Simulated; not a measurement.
# La4Ni6, PBE0: a self-consistent calculation at fixed positions

Program: an electronic-structure code (development build), plane waves with its own PAW datasets. The cell is a known structure type with other elements put in, then strained and with its atoms displaced. It was generated, and needn't be a real material.

## Input

Lengths are in Å, energies in eV and positions fractional. Keys for the starting density, mixing and convergence are left out.

```yaml
crystal:
  lattice:
    - [5.005061, 0.044189, 0.123991]
    - [2.45541, -5.164337, 0.004922]
    - [-0.19931, -0.086035, -7.803613]
  atoms:
    - { symbol: La, position: [0.153832, 0.673325, 0.576404] }
    - { symbol: La, position: [0.361605, 0.30799, 0.090491] }
    - { symbol: La, position: [0.834124, 0.316192, 0.427422] }
    - { symbol: La, position: [0.632967, 0.718408, 0.93229] }
    - { symbol: Ni, position: [0.689794, 0.199313, 0.744464] }
    - { symbol: Ni, position: [0.793821, 0.82321, 0.24513] }
    - { symbol: Ni, position: [0.359639, 0.828354, 0.238596] }
    - { symbol: Ni, position: [0.160463, 0.164074, 0.761081] }
    - { symbol: Ni, position: [0.051156, 0.976417, 0.991377] }
    - { symbol: Ni, position: [0.529301, 0.937655, 0.483924] }
kpoints:
  mp_grid: { grid: [2, 2, 1], shift: [0, 0, 0] }
magnetization:
  spin_polarized: false
scf:
  occupations: { method: fermi_dirac, width: 0.0596 }
hamiltonian:
  pseudopotentials: { kind: paw }
  xc: pbe0
basis:
  ecutwfc: 420
```

## Result

The hybrid ran on the mesh above. Its free energy and density were then corrected to a 4×4×3 mesh, by adding the change that a PBE run showed between the two meshes.

- Free energy: -60041.6398 eV per cell, -6004.1640 eV per atom (its zero depends on the PAW datasets)
- Valence electrons: 152
- k-points at the start of the run: 4
- Spin: not polarised

Electrons near each atom are the smooth valence density's integral over a sphere (radii in Å: La 1.40, Ni 1.38). The spheres may overlap, only waves up to 11 Å⁻¹ are summed, and the values aren't ionic charges.

| Atom | Electrons |
|---|---|
| La 1 | 8.24 |
| La 2 | 8.22 |
| La 3 | 8.27 |
| La 4 | 8.34 |
| Ni 5 | 17.67 |
| Ni 6 | 17.94 |
| Ni 7 | 17.98 |
| Ni 8 | 17.75 |
| Ni 9 | 17.77 |
| Ni 10 | 17.72 |

Long-wave Fourier components of the smooth valence density, as its integral over the cell times exp(-iG·r), in electrons:

| h k l | d, Å | Re | Im |
|---|---|---|---|
| 0 0 1 | 7.795 | 2.14 | -1.74 |
| 0 1 0 | 5.185 | 49.1 | 8.33 |
| 1 0 0 | 4.534 | -5.39 | 2.39 |
| 1 1 0 | 4.474 | -0.84 | -13.1 |
| 0 1 1 | 4.360 | 49.7 | -3.22 |
| 0 1 -1 | 4.275 | -41.5 | -0.13 |
| 1 0 -1 | 4.016 | 14.8 | -20.6 |
| 1 1 -1 | 3.941 | 18.0 | -14.3 |
| 0 0 2 | 3.897 | -17.5 | 1.53 |
| 1 0 1 | 3.829 | 19.9 | 1.40 |
| 1 1 1 | 3.822 | 18.2 | 10.6 |
| 0 1 2 | 3.148 | 0.24 | 13.1 |
| 0 1 -2 | 3.084 | -2.49 | 4.13 |
| 1 0 -2 | 3.039 | 10.8 | -6.06 |

This state isn't known to be the ground state.
